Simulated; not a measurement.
# Ag3Bi3S6, PBE: a self-consistent calculation at fixed positions

Program: an electronic-structure code (development build), plane waves with its own PAW datasets. The cell is strained, with displaced atoms. It was generated, and needn't be a real material.

## Input

Lengths are in Å, energies in eV and positions fractional. Keys for the starting density, mixing and convergence are left out.

```yaml
crystal:
  lattice:
    - [2.172851, 3.639674, -0.04585]
    - [-2.020071, 3.551466, 0.004633]
    - [-0.236414, -0.111443, 19.857935]
  atoms:
    - { symbol: Ag, position: [0.978243, 0.008916, 0.002509] }
    - { symbol: Ag, position: [0.320597, 0.353222, 0.672881] }
    - { symbol: Ag, position: [0.671518, 0.650989, 0.32914] }
    - { symbol: Bi, position: [0.005207, 0.021447, 0.494289] }
    - { symbol: Bi, position: [0.314514, 0.359521, 0.16533] }
    - { symbol: Bi, position: [0.660787, 0.673527, 0.831288] }
    - { symbol: S, position: [0.988934, 0.999957, 0.255697] }
    - { symbol: S, position: [0.999461, 0.976795, 0.745318] }
    - { symbol: S, position: [0.338878, 0.326955, 0.923198] }
    - { symbol: S, position: [0.673042, 0.658031, 0.077498] }
    - { symbol: S, position: [0.317137, 0.336697, 0.414285] }
    - { symbol: S, position: [0.67079, 0.690237, 0.591022] }
kpoints:
  mp_grid: { grid: [5, 5, 1], shift: [0.0, 0.0, 0.5] }
magnetization:
  spin_polarized: false
scf:
  occupations: { method: fermi_dirac }
  lower_state_search: "off"
hamiltonian:
  pseudopotentials: { kind: paw }
  xc: pbe
basis:
  ecutwfc: 420
```

## Result

- Free energy: -65375.4980 eV per cell, -5447.9582 eV per atom (its zero depends on the PAW datasets)
- Energy extrapolated to zero smearing: -65375.4867 eV per cell
- Valence electrons: 138
- k-points at the start of the run: 13
- Spin: not polarised

Electrons near each atom are the smooth valence density's integral over a sphere (radii in Å: Ag 1.40, Bi 1.40, S 1.32). The spheres may overlap, only waves up to 11 Å⁻¹ are summed, and the values aren't ionic charges.

| Atom | Electrons |
|---|---|
| Ag 1 | 17.84 |
| Ag 2 | 17.84 |
| Ag 3 | 17.83 |
| Bi 4 | 12.53 |
| Bi 5 | 12.52 |
| Bi 6 | 12.52 |
| S 7 | 5.16 |
| S 8 | 5.18 |
| S 9 | 5.14 |
| S 10 | 5.16 |
| S 11 | 5.19 |
| S 12 | 5.11 |

Long-wave Fourier components of the smooth valence density, as the integral over the cell of the density times exp(-iG·r), in electrons:

| h k l | d, Å | Re | Im |
|---|---|---|---|
| 0 0 1 | 19.853 | 1.05 | -0.40 |
| 0 0 2 | 9.926 | -2.01 | 0.24 |
| 0 0 3 | 6.618 | 16.8 | -3.62 |
| 0 0 4 | 4.963 | 4.04 | 0.69 |
| 0 0 5 | 3.971 | -3.56 | -2.28 |
| 1 0 0 | 3.687 | 2.36 | 0.92 |
| 1 0 -1 | 3.642 | -2.02 | 3.48 |
| 1 0 1 | 3.608 | 13.8 | 0.58 |
| 1 1 0 | 3.593 | 0.82 | 0.61 |
| 0 1 0 | 3.555 | -3.30 | -0.19 |
| 1 1 -1 | 3.542 | 15.3 | 4.29 |
| 1 1 1 | 3.529 | -1.59 | 1.39 |
| 0 1 1 | 3.508 | 13.0 | 1.00 |
| 0 1 -1 | 3.490 | 1.35 | -0.50 |

This state isn't known to be the ground state.
